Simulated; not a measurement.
# Mg4O4H4F4, PBEsol: a self-consistent calculation at fixed positions

Program: an electronic-structure code (development build), plane waves with its own PAW datasets. The cell is strained, with displaced atoms. It was generated, and needn't be a real material.

## Input

Lengths are in Å, energies in eV and positions fractional. Keys for the starting density, mixing and convergence are left out.

```yaml
crystal:
  lattice:
    - [10.074486, -0.018101, 0.054242]
    - [-0.00549, 3.072285, 0.016555]
    - [0.025038, 0.025197, 4.746775]
  atoms:
    - { symbol: Mg, position: [0.144492, 0.755804, 0.503368] }
    - { symbol: Mg, position: [0.376213, 0.278411, 0.001855] }
    - { symbol: Mg, position: [0.630791, 0.770154, 0.011705] }
    - { symbol: Mg, position: [0.869902, 0.271002, 0.481639] }
    - { symbol: O, position: [0.450599, 0.761706, 0.77245] }
    - { symbol: O, position: [0.042602, 0.23458, 0.283259] }
    - { symbol: O, position: [0.960809, 0.756686, 0.714505] }
    - { symbol: O, position: [0.550217, 0.239402, 0.224283] }
    - { symbol: H, position: [0.922577, 0.733877, 0.904265] }
    - { symbol: H, position: [0.574452, 0.232888, 0.392908] }
    - { symbol: H, position: [0.426377, 0.716037, 0.590736] }
    - { symbol: H, position: [0.076413, 0.247751, 0.05855] }
    - { symbol: F, position: [0.213586, 0.273002, 0.757613] }
    - { symbol: F, position: [0.290806, 0.757652, 0.268902] }
    - { symbol: F, position: [0.705395, 0.267446, 0.760591] }
    - { symbol: F, position: [0.799099, 0.783718, 0.258946] }
kpoints:
  mp_grid: { grid: [2, 6, 4], shift: [0.5, 0.5, 0.5] }
magnetization:
  spin_polarized: false
scf:
  occupations: { method: fermi_dirac, width: 0.0869 }
  lower_state_search: "off"
hamiltonian:
  pseudopotentials: { kind: paw }
  xc: pbesol
basis:
  ecutwfc: 420
```

## Result

- Free energy: -13172.0838 eV per cell, -823.2552 eV per atom (its zero depends on the PAW datasets)
- Energy extrapolated to zero smearing: -13172.0838 eV per cell
- Valence electrons: 96
- k-points at the start of the run: 24
- Spin: not polarised

Electrons near each atom are the smooth valence density's integral over a sphere (radii in Å: Mg 1.40, O 0.95, H 0.66, F 0.96). The spheres may overlap, only waves up to 11 Å⁻¹ are summed, and the values aren't ionic charges.

| Atom | Electrons |
|---|---|
| Mg 1 | 9.86 |
| Mg 2 | 9.67 |
| Mg 3 | 9.71 |
| Mg 4 | 9.78 |
| O 5 | 5.97 |
| O 6 | 5.78 |
| O 7 | 5.88 |
| O 8 | 6.06 |
| H 9 | 1.02 |
| H 10 | 1.46 |
| H 11 | 1.21 |
| H 12 | 0.73 |
| F 13 | 6.74 |
| F 14 | 6.76 |
| F 15 | 6.73 |
| F 16 | 6.75 |

Long-wave Fourier components of the smooth valence density, as its integral over the cell times exp(-iG·r), in electrons:

| h k l | d, Å | Re | Im |
|---|---|---|---|
| 1 0 0 | 10.074 | -0.64 | -0.54 |
| 2 0 0 | 5.037 | -4.80 | 0.61 |
| 0 0 1 | 4.746 | -0.97 | -1.33 |
| 1 0 1 | 4.311 | -21.6 | 0.70 |
| 1 0 -1 | 4.276 | -25.3 | 1.83 |
| 2 0 1 | 3.473 | 2.51 | -1.28 |
| 2 0 -1 | 3.436 | 0.59 | -0.99 |
| 3 0 0 | 3.358 | -0.37 | 2.16 |
| 0 1 0 | 3.072 | 0.18 | 0.09 |
| 1 -1 0 | 2.942 | -1.22 | 1.32 |
| 1 1 0 | 2.936 | 1.39 | 2.00 |
| 3 0 1 | 2.755 | 21.6 | -1.14 |
| 3 0 -1 | 2.728 | 17.5 | -3.81 |
| 2 -1 0 | 2.627 | -4.86 | -0.68 |

This state isn't known to be the ground state.
